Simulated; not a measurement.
# SmSb, a composed functional: a self-consistent calculation at fixed positions

Program: an electronic-structure code (development build), plane waves with its own PAW datasets. The cell is a known structure type with other elements put in, at an estimated volume. It was generated, and needn't be a real material.

## Input

Lengths are in Å, energies in eV and positions fractional. Keys for the starting density, mixing and convergence are left out.

```yaml
crystal:
  lattice:
    - [0.0, 3.193447, 3.193447]
    - [3.193447, 0.0, 3.193447]
    - [3.193447, 3.193447, 0.0]
  atoms:
    - { symbol: Sm, position: [0.0, 0.0, 0.0], spin: 5.0 }
    - { symbol: Sb, position: [0.5, 0.5, 0.5] }
kpoints:
  mp_grid: { grid: [3, 3, 3], shift: [0, 0, 0] }
magnetization:
  spin_polarized: true
scf:
  occupations: { method: fermi_dirac }
hamiltonian:
  pseudopotentials: { kind: paw }
  xc: { preset: r2scan0, exx: 0.069 }
basis:
  ecutwfc: 500
```

## Result

The hybrid ran on the mesh above. Its free energy and density were then corrected to a 5×5×5 mesh, by adding the change that an r2SCAN run showed between the two meshes.

- Free energy: -14759.0220 eV per cell, -7379.5110 eV per atom (its zero depends on the PAW datasets)
- Valence electrons: 31
- Spin: collinear
- Total spin moment of the cell: about 5.3 μB

Electrons near each atom are the smooth valence density's integral over a sphere (radii in Å: Sm 1.40, Sb 1.40). The spheres may overlap, only waves up to 11 Å⁻¹ are summed, and the values aren't ionic charges. The spin moments are the program's own, from other spheres that don't overlap.

| Atom | Electrons | Spin moment, μB |
|---|---|---|
| Sm 1 | 13.62 | 5.45 |
| Sb 2 | 13.28 | -0.19 |

Long-wave Fourier components of the smooth valence density, as its integral over the cell times exp(-iG·r), in electrons:

| h k l | d, Å | Re | Im |
|---|---|---|---|
| 0 0 1 | 3.688 | -0.17 | 0.00 |
| 0 1 0 | 3.688 | -0.18 | 0.00 |
| 1 0 0 | 3.688 | -0.18 | 0.00 |
| 1 1 1 | 3.688 | -0.18 | 0.00 |
| 0 1 1 | 3.193 | 18.5 | 0.00 |
| 1 0 1 | 3.193 | 18.5 | 0.00 |
| 1 1 0 | 3.193 | 18.5 | 0.00 |
| 0 1 -1 | 2.258 | 12.9 | 0.00 |
| 1 0 -1 | 2.258 | 12.9 | 0.00 |
| 1 1 2 | 2.258 | 12.9 | 0.00 |
| 1 2 1 | 2.258 | 12.9 | 0.00 |
| 1 -1 0 | 2.258 | 12.9 | 0.00 |
| 2 1 1 | 2.258 | 12.9 | 0.00 |
| 1 1 -1 | 1.926 | -0.66 | 0.00 |

A later search on this cell and these settings reached a lower state, so the state above isn't the ground state. A hybrid can settle in a wrong state on a partly filled d or f shell, so these values are doubtful.
